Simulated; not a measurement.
# SNi, PBE: a self-consistent calculation at fixed positions

Program: an electronic-structure code (development build), plane waves with its own PAW datasets. The system is an isolated atom, molecule or cluster in a periodic box.

## Input

Lengths are in Å, energies in eV and positions fractional. Keys for the starting density, mixing and convergence are left out.

```yaml
crystal:
  lattice:
    - [8.775152, 0.0, 0.0]
    - [0.0, 10.158207, 0.0]
    - [0.0, 0.0, 8.36611]
  atoms:
    - { symbol: S, position: [0.285281, 0.296053, 0.917527] }
    - { symbol: Ni, position: [0.127498, 0.075543, 0.112323] }
kpoints:
  mp_grid: { grid: [1, 1, 1], shift: [0.0, 0.0, 0.0] }
magnetization:
  spin_polarized: false
scf:
  occupations: { method: fermi_dirac }
  lower_state_search: "off"
hamiltonian:
  pseudopotentials: { kind: paw }
  xc: pbe
basis:
  ecutwfc: 420
```

## Result

- Free energy: -6735.0029 eV per cell, -3367.5014 eV per atom (its zero depends on the PAW datasets)
- Energy extrapolated to zero smearing: -6734.7641 eV per cell
- Valence electrons: 24
- k-points at the start of the run: 1
- Spin: not polarised

Electrons near each atom are the smooth valence density's integral over a sphere (radii in Å: S 1.32, Ni 1.38). The spheres may overlap, only waves up to 11 Å⁻¹ are summed, and the values aren't ionic charges.

| Atom | Electrons |
|---|---|
| S 1 | 4.80 |
| Ni 2 | 16.73 |

Long-wave Fourier components of the smooth valence density, as its integral over the cell times exp(-iG·r), in electrons:

| h k l | d, Å | Re | Im |
|---|---|---|---|
| 0 1 0 | 10.158 | 13.7 | -13.5 |
| 1 0 0 | 8.775 | 10.6 | -17.8 |
| 0 0 1 | 8.366 | 17.8 | -8.24 |
| 1 1 0 | 6.641 | 0.17 | -13.5 |
| 1 -1 0 | 6.641 | 20.9 | -4.97 |
| 0 1 1 | 6.458 | 7.46 | -20.3 |
| 0 1 -1 | 6.458 | 12.5 | 0.08 |
| 1 0 1 | 6.055 | 2.51 | -21.1 |
| 1 0 -1 | 6.055 | 13.0 | -5.38 |
| 1 1 1 | 5.201 | -11.0 | -14.7 |
| 1 1 -1 | 5.201 | 11.0 | -4.86 |
| 1 -1 1 | 5.201 | 12.1 | -11.2 |
| 1 -1 -1 | 5.201 | 19.0 | 3.92 |
| 0 2 0 | 5.079 | 5.40 | -10.6 |

This state isn't known to be the ground state.
